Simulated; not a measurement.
# P4K2, PBE: a self-consistent calculation at fixed positions

Program: an electronic-structure code (development build), plane waves with its own PAW datasets. The cell is a known structure type with other elements put in, then strained and with its atoms displaced. It was generated, and needn't be a real material.

## Input

Lengths are in Å, energies in eV and positions fractional. Keys for the starting density, mixing and convergence are left out.

```yaml
crystal:
  lattice:
    - [-0.008162, 3.628686, -0.049569]
    - [4.973063, -1.825634, 0.030377]
    - [-0.911005, 1.915814, -7.17518]
  atoms:
    - { symbol: P, position: [0.219581, 0.255013, 0.968606] }
    - { symbol: P, position: [0.937306, 0.754395, 0.022615] }
    - { symbol: K, position: [0.847187, 0.389895, 0.695772] }
    - { symbol: K, position: [0.141319, 0.610625, 0.305042] }
    - { symbol: P, position: [0.590348, 0.79979, 0.603776] }
    - { symbol: P, position: [0.398213, 0.206988, 0.391983] }
kpoints:
  mp_grid: { grid: [5, 4, 3], shift: [0.5, 0.5, 0.0] }
magnetization:
  spin_polarized: false
scf:
  occupations: { method: fermi_dirac }
  lower_state_search: "off"
hamiltonian:
  pseudopotentials: { kind: paw }
  xc: pbe
basis:
  ecutwfc: 420
```

## Result

- Free energy: -6090.8668 eV per cell, -1015.1445 eV per atom (its zero depends on the PAW datasets)
- Energy extrapolated to zero smearing: -6090.7627 eV per cell
- Valence electrons: 38
- k-points at the start of the run: 30
- Spin: not polarised

Electrons near each atom are the smooth valence density's integral over a sphere (radii in Å: P 1.39, K 1.40). The spheres may overlap, only waves up to 11 Å⁻¹ are summed, and the values aren't ionic charges.

| Atom | Electrons |
|---|---|
| P 1 | 4.07 |
| P 2 | 4.05 |
| K 3 | 8.15 |
| K 4 | 8.13 |
| P 5 | 4.03 |
| P 6 | 4.04 |

Long-wave Fourier components of the smooth valence density, as its integral over the cell times exp(-iG·r), in electrons:

| h k l | d, Å | Re | Im |
|---|---|---|---|
| 0 0 1 | 7.147 | -3.67 | 0.15 |
| 0 1 0 | 4.929 | -8.74 | -0.03 |
| 0 1 -1 | 4.322 | -3.29 | -0.02 |
| 0 1 1 | 3.836 | 7.01 | -0.01 |
| 0 0 2 | 3.574 | -3.36 | 0.33 |
| 1 -1 1 | 3.366 | 5.05 | -1.22 |
| 1 0 0 | 3.324 | 5.52 | -1.14 |
| 1 0 1 | 3.297 | -6.43 | -1.68 |
| 1 -1 0 | 3.262 | -6.49 | -1.73 |
| 0 1 -2 | 3.085 | 5.94 | 0.29 |
| 1 -1 2 | 2.867 | 10.2 | -0.14 |
| 1 0 -1 | 2.793 | 9.13 | -0.39 |
| 1 0 2 | 2.746 | 3.31 | -0.94 |
| 0 1 2 | 2.733 | 5.28 | 0.02 |

This state isn't known to be the ground state.
